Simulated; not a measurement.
# Zn2Te2N4H8, PBE: a self-consistent calculation at fixed positions

Program: an electronic-structure code (development build), plane waves with its own PAW datasets. The cell is a slab in vacuum. It was generated, and needn't be a real material.

## Input

Lengths are in Å, energies in eV and positions fractional. Keys for the starting density, mixing and convergence are left out.

```yaml
crystal:
  lattice:
    - [4.167576, 0.0, 0.0]
    - [0.006985, 6.859606, 0.0]
    - [0.0, 0.0, 14.170342]
  atoms:
    - { symbol: Zn, position: [0.701093, 0.961585, 0.133955] }
    - { symbol: Zn, position: [0.178484, 0.455387, 0.083169] }
    - { symbol: Te, position: [0.703595, 0.334738, 0.173064] }
    - { symbol: Te, position: [0.181553, 0.828337, 0.047293] }
    - { symbol: "N", position: [0.693015, 0.838356, 0.263333] }
    - { symbol: "N", position: [0.94074, 0.350897, 0.450332] }
    - { symbol: H, position: [0.682609, 0.686918, 0.262341] }
    - { symbol: H, position: [0.965446, 0.199327, 0.45466] }
    - { symbol: H, position: [0.905009, 0.871248, 0.297986] }
    - { symbol: H, position: [0.739993, 0.379653, 0.416262] }
    - { symbol: "N", position: [0.441807, 0.901252, 0.325067] }
    - { symbol: "N", position: [0.190017, 0.409814, 0.39035] }
    - { symbol: H, position: [0.446281, 0.05317, 0.31761] }
    - { symbol: H, position: [0.199099, 0.542881, 0.399979] }
    - { symbol: H, position: [0.563614, 0.892108, 0.386302] }
    - { symbol: H, position: [0.078765, 0.392922, 0.333643] }
kpoints:
  mp_grid: { grid: [4, 3, 1], shift: [0.5, 0.0, 0.0] }
magnetization:
  spin_polarized: false
scf:
  occupations: { method: fermi_dirac }
  lower_state_search: "off"
hamiltonian:
  pseudopotentials: { kind: paw }
  xc: pbe
basis:
  ecutwfc: 420
```

## Result

- Free energy: -22261.6900 eV per cell, -1391.3556 eV per atom (its zero depends on the PAW datasets)
- Energy extrapolated to zero smearing: -22261.6900 eV per cell
- Valence electrons: 84
- k-points at the start of the run: 6
- Spin: not polarised

Electrons near each atom are the smooth valence density's integral over a sphere (radii in Å: Zn 1.40, Te 1.40, N 1.02, H 0.66). The spheres may overlap, only waves up to 11 Å⁻¹ are summed, and the values aren't ionic charges.

| Atom | Electrons |
|---|---|
| Zn 1 | 11.48 |
| Zn 2 | 11.19 |
| Te 3 | 14.25 |
| Te 4 | 14.22 |
| N 5 | 5.53 |
| N 6 | 5.57 |
| H 7 | 0.92 |
| H 8 | 0.93 |
| H 9 | 0.94 |
| H 10 | 1.04 |
| N 11 | 5.48 |
| N 12 | 5.75 |
| H 13 | 0.92 |
| H 14 | 1.18 |
| H 15 | 1.00 |
| H 16 | 1.16 |

Long-wave Fourier components of the smooth valence density, as its integral over the cell times exp(-iG·r), in electrons:

| h k l | d, Å | Re | Im |
|---|---|---|---|
| 0 0 1 | 14.170 | 24.5 | -52.3 |
| 0 0 2 | 7.085 | 4.38 | -23.7 |
| 0 1 0 | 6.860 | -1.07 | 0.16 |
| 0 1 1 | 6.174 | 2.78 | 9.42 |
| 0 1 -1 | 6.174 | 7.72 | 11.0 |
| 0 1 2 | 4.928 | -5.73 | 2.59 |
| 0 1 -2 | 4.928 | -4.36 | 5.53 |
| 0 0 3 | 4.723 | -5.80 | -27.9 |
| 1 0 0 | 4.168 | 3.40 | 2.00 |
| 1 0 1 | 3.998 | 11.7 | -0.47 |
| 1 0 -1 | 3.998 | -8.98 | -8.89 |
| 0 1 3 | 3.890 | 3.86 | 25.9 |
| 0 1 -3 | 3.890 | 7.24 | 11.9 |
| 1 0 2 | 3.592 | 22.5 | -21.8 |

This state isn't known to be the ground state.
